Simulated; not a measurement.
# Li2Er2H4, PBE: a self-consistent calculation at fixed positions

Program: an electronic-structure code (development build), plane waves with its own PAW datasets. The cell is a known structure type with other elements put in, at an estimated volume. It was generated, and needn't be a real material.

## Input

Lengths are in Å, energies in eV and positions fractional. Keys for the starting density, mixing and convergence are left out.

```yaml
crystal:
  lattice:
    - [0.0, 4.29956211, 0.0]
    - [4.29956211, 0.0, 0.0]
    - [2.14978056, 2.14978056, -4.96103268]
  atoms:
    - { symbol: Li, position: [0.5, 0.5, 0.0] }
    - { symbol: Li, position: [0.25, 0.75, 0.5] }
    - { symbol: Er, position: [0.0, 0.0, 0.0] }
    - { symbol: Er, position: [0.75, 0.25, 0.5] }
    - { symbol: H, position: [0.2234, 0.2234, 0.5532] }
    - { symbol: H, position: [0.9734, 0.4734, 0.0532] }
    - { symbol: H, position: [0.5266, 0.0266, 0.9468] }
    - { symbol: H, position: [0.7766, 0.7766, 0.4468] }
kpoints:
  mp_grid: { grid: [5, 5, 4], shift: [0.5, 0.5, 0.5] }
magnetization:
  spin_polarized: true
scf:
  occupations: { method: fermi_dirac }
hamiltonian:
  pseudopotentials: { kind: paw }
  xc: pbe
basis:
  ecutwfc: 420
```

## Result

- Free energy: -24649.8145 eV per cell, -3081.2268 eV per atom (its zero depends on the PAW datasets)
- Energy extrapolated to zero smearing: -24649.6706 eV per cell
- Valence electrons: 54
- k-points at the start of the run: 30
- Spin: collinear
- Total spin moment of the cell: about 5.1 μB

Electrons near each atom are the smooth valence density's integral over a sphere (radii in Å: Li 1.40, Er 1.40, H 0.66). The spheres may overlap, only waves up to 11 Å⁻¹ are summed, and the values aren't ionic charges. The spin moments are the program's own, from other spheres that don't overlap.

| Atom | Electrons | Spin moment, μB |
|---|---|---|
| Li 1 | 2.79 | 0.00 |
| Li 2 | 2.79 | 0.00 |
| Er 3 | 20.12 | 2.50 |
| Er 4 | 20.12 | 2.50 |
| H 5 | 0.68 | 0.00 |
| H 6 | 0.68 | 0.00 |
| H 7 | 0.68 | 0.00 |
| H 8 | 0.68 | 0.00 |

Long-wave Fourier components of the smooth valence density, as its integral over the cell times exp(-iG·r), in electrons:

| h k l | d, Å | Re | Im |
|---|---|---|---|
| 0 1 0 | 3.945 | 15.0 | -15.0 |
| 1 0 0 | 3.945 | 15.0 | 15.0 |
| 0 1 1 | 3.945 | 15.0 | 15.0 |
| 1 0 1 | 3.945 | 15.0 | -15.0 |
| 0 1 -1 | 2.622 | 10.8 | 10.8 |
| 1 0 -1 | 2.622 | 10.8 | -10.8 |
| 0 1 2 | 2.622 | 10.8 | -10.8 |
| 1 0 2 | 2.622 | 10.8 | 10.8 |
| 1 1 2 | 2.592 | 27.1 | 0.00 |
| 1 1 0 | 2.592 | 27.1 | 0.00 |
| 1 -1 1 | 2.592 | 27.1 | 0.00 |
| 1 -1 -1 | 2.592 | 27.1 | 0.00 |
| 0 0 2 | 2.481 | 30.4 | 0.00 |
| 0 2 1 | 2.150 | 27.4 | 0.00 |

This state isn't known to be the ground state. An open f shell has many self-consistent states, and a run often ends in a higher one.
